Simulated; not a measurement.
# LuAl, PBE: a self-consistent calculation at fixed positions

Program: an electronic-structure code (development build), plane waves with its own PAW datasets. The cell is a known structure type with other elements put in, at an estimated volume. It was generated, and needn't be a real material.

## Input

Lengths are in Å, energies in eV and positions fractional. Keys for the starting density, mixing and convergence are left out.

```yaml
crystal:
  lattice:
    - [3.737265, 0.0, 0.0]
    - [0.0, 3.737265, 0.0]
    - [0.0, 0.0, 3.737265]
  atoms:
    - { symbol: Lu, position: [0.0, 0.0, 0.0] }
    - { symbol: Al, position: [0.5, 0.5, 0.5] }
kpoints:
  mp_grid: { grid: [5, 5, 5], shift: [0.0, 0.0, 0.0] }
magnetization:
  spin_polarized: false
scf:
  occupations: { method: fermi_dirac }
  lower_state_search: "off"
hamiltonian:
  pseudopotentials: { kind: paw }
  xc: pbe
basis:
  ecutwfc: 420
```

## Result

- Free energy: -15270.3696 eV per cell, -7635.1848 eV per atom (its zero depends on the PAW datasets)
- Energy extrapolated to zero smearing: -15270.3417 eV per cell
- Valence electrons: 28
- k-points at the start of the run: 10
- Spin: not polarised

Electrons near each atom are the smooth valence density's integral over a sphere (radii in Å: Lu 1.40, Al 1.40). The spheres may overlap, only waves up to 11 Å⁻¹ are summed, and the values aren't ionic charges.

| Atom | Electrons |
|---|---|
| Lu 1 | 22.75 |
| Al 2 | 1.88 |

Long-wave Fourier components of the smooth valence density, as the integral over the cell of the density times exp(-iG·r), in electrons:

| h k l | d, Å | Re | Im |
|---|---|---|---|
| 0 0 1 | 3.737 | 18.1 | 0.00 |
| 0 1 0 | 3.737 | 18.1 | 0.00 |
| 1 0 0 | 3.737 | 18.1 | 0.00 |
| 0 1 1 | 2.643 | 16.0 | 0.00 |
| 0 1 -1 | 2.643 | 16.0 | 0.00 |
| 1 0 1 | 2.643 | 16.0 | 0.00 |
| 1 0 -1 | 2.643 | 16.0 | 0.00 |
| 1 1 0 | 2.643 | 16.0 | 0.00 |
| 1 -1 0 | 2.643 | 16.0 | 0.00 |
| 1 1 1 | 2.158 | 13.7 | 0.00 |
| 1 1 -1 | 2.158 | 13.7 | 0.00 |
| 1 -1 1 | 2.158 | 13.7 | 0.00 |
| 1 -1 -1 | 2.158 | 13.7 | 0.00 |
| 0 0 2 | 1.869 | 11.6 | 0.00 |

This state isn't known to be the ground state.
